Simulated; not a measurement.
# Si12Se12Zr12, a composed functional: a self-consistent calculation at fixed positions

Program: an electronic-structure code (development build), plane waves with its own PAW datasets. The cell is a slab in vacuum. It was generated, and needn't be a real material.

## Input

Lengths are in Å, energies in eV and positions fractional. Keys for the starting density, mixing and convergence are left out.

```yaml
crystal:
  lattice:
    - [8.321582, 0.0, 0.0]
    - [0.058815, 3.45261, 0.0]
    - [0.0, 0.0, 34.310135]
  atoms:
    - { symbol: Si, position: [0.0007, 0.032276, 0.022999] }
    - { symbol: Si, position: [0.984343, 0.135901, 0.131462] }
    - { symbol: Si, position: [0.995504, 0.198843, 0.234661] }
    - { symbol: Si, position: [0.988267, 0.304433, 0.335593] }
    - { symbol: Si, position: [0.985866, 0.410626, 0.441284] }
    - { symbol: Si, position: [0.97882, 0.498175, 0.546095] }
    - { symbol: Si, position: [0.993171, 0.570277, 0.077444] }
    - { symbol: Si, position: [0.00436, 0.646559, 0.180495] }
    - { symbol: Si, position: [0.984776, 0.77574, 0.287425] }
    - { symbol: Si, position: [0.987061, 0.84191, 0.391597] }
    - { symbol: Si, position: [0.975529, 0.954962, 0.492166] }
    - { symbol: Si, position: [0.97727, 0.030675, 0.598167] }
    - { symbol: Se, position: [0.62143, 0.526258, 0.027658] }
    - { symbol: Se, position: [0.615957, 0.599762, 0.131221] }
    - { symbol: Se, position: [0.623323, 0.69628, 0.235012] }
    - { symbol: Se, position: [0.600922, 0.814712, 0.335962] }
    - { symbol: Se, position: [0.604408, 0.88256, 0.442889] }
    - { symbol: Se, position: [0.598557, 0.01369, 0.544454] }
    - { symbol: Se, position: [0.378489, 0.065084, 0.079743] }
    - { symbol: Se, position: [0.369253, 0.164366, 0.181552] }
    - { symbol: Se, position: [0.365217, 0.254948, 0.286746] }
    - { symbol: Se, position: [0.372839, 0.324846, 0.389031] }
    - { symbol: Se, position: [0.360881, 0.441938, 0.494061] }
    - { symbol: Se, position: [0.353303, 0.51055, 0.600522] }
    - { symbol: Zr, position: [0.252124, 0.529296, 0.027417] }
    - { symbol: Zr, position: [0.264798, 0.595239, 0.128851] }
    - { symbol: Zr, position: [0.251836, 0.695531, 0.231524] }
    - { symbol: Zr, position: [0.244902, 0.801908, 0.339191] }
    - { symbol: Zr, position: [0.25167, 0.899303, 0.440225] }
    - { symbol: Zr, position: [0.23938, 0.985669, 0.545649] }
    - { symbol: Zr, position: [0.742278, 0.05989, 0.07835] }
    - { symbol: Zr, position: [0.733957, 0.138989, 0.180872] }
    - { symbol: Zr, position: [0.738868, 0.245835, 0.285709] }
    - { symbol: Zr, position: [0.724196, 0.338922, 0.39145] }
    - { symbol: Zr, position: [0.72095, 0.446434, 0.496123] }
    - { symbol: Zr, position: [0.721592, 0.540482, 0.598139] }
kpoints:
  mp_grid: { grid: [2, 5, 1], shift: [0.5, 0.5, 0.0] }
magnetization:
  spin_polarized: false
scf:
  occupations: { method: cold, width: 0.0209 }
  lower_state_search: "off"
hamiltonian:
  pseudopotentials: { kind: paw }
  xc:
    exchange: { pbe: { weight: 1.0, kappa: 0.486, mu: 0.1154 } }
    correlation: lyp
basis:
  ecutwfc: 420
```

## Result

- Free energy: -121705.5308 eV per cell, -3380.7092 eV per atom (its zero depends on the PAW datasets)
- Energy extrapolated to zero smearing: -121705.5310 eV per cell
- Valence electrons: 384
- k-points at the start of the run: 5
- Spin: not polarised

Electrons near each atom are the smooth valence density's integral over a sphere (radii in Å: Si 1.40, Se 1.40, Zr 1.40). The spheres may overlap, only waves up to 11 Å⁻¹ are summed, and the values aren't ionic charges.

| Atom | Electrons |
|---|---|
| Si 1 | 3.28 |
| Si 2 | 3.74 |
| Si 3 | 3.69 |
| Si 4 | 3.75 |
| Si 5 | 3.79 |
| Si 6 | 3.69 |
| Si 7 | 3.67 |
| Si 8 | 3.73 |
| Si 9 | 3.83 |
| Si 10 | 3.73 |
| Si 11 | 3.69 |
| Si 12 | 3.33 |
| Se 13 | 15.06 |
| Se 14 | 15.37 |
| Se 15 | 15.34 |
| Se 16 | 15.29 |
| Se 17 | 15.36 |
| Se 18 | 15.33 |
| Se 19 | 15.35 |
| Se 20 | 15.40 |
| Se 21 | 15.29 |
| Se 22 | 15.39 |
| Se 23 | 15.34 |
| Se 24 | 15.00 |
| Zr 25 | 10.07 |
| Zr 26 | 10.32 |
| Zr 27 | 10.28 |
| Zr 28 | 10.29 |
| Zr 29 | 10.26 |
| Zr 30 | 10.19 |
| Zr 31 | 10.27 |
| Zr 32 | 10.29 |
| Zr 33 | 10.36 |
| Zr 34 | 10.21 |
| Zr 35 | 10.34 |
| Zr 36 | 10.03 |

Long-wave Fourier components of the smooth valence density, as the integral over the cell of the density times exp(-iG·r), in electrons:

| h k l | d, Å | Re | Im |
|---|---|---|---|
| 0 0 1 | 34.310 | -68.5 | -168 |
| 0 0 2 | 17.155 | 48.0 | -49.1 |
| 0 0 3 | 11.437 | -24.0 | -10.8 |
| 0 0 4 | 8.578 | -0.99 | -48.1 |
| 1 0 0 | 8.320 | -97.2 | -6.67 |
| 1 0 1 | 8.086 | 17.1 | 47.3 |
| 1 0 -1 | 8.086 | 20.1 | -38.6 |
| 1 0 2 | 7.486 | -13.1 | 10.7 |
| 1 0 -2 | 7.486 | -13.1 | -12.9 |
| 0 0 5 | 6.862 | 10.5 | -5.09 |
| 1 0 3 | 6.728 | 7.46 | 4.98 |
| 1 0 -3 | 6.728 | 7.64 | -5.95 |
| 1 0 4 | 5.972 | 1.85 | 16.3 |
| 1 0 -4 | 5.972 | 2.44 | -8.44 |

This state isn't known to be the ground state.
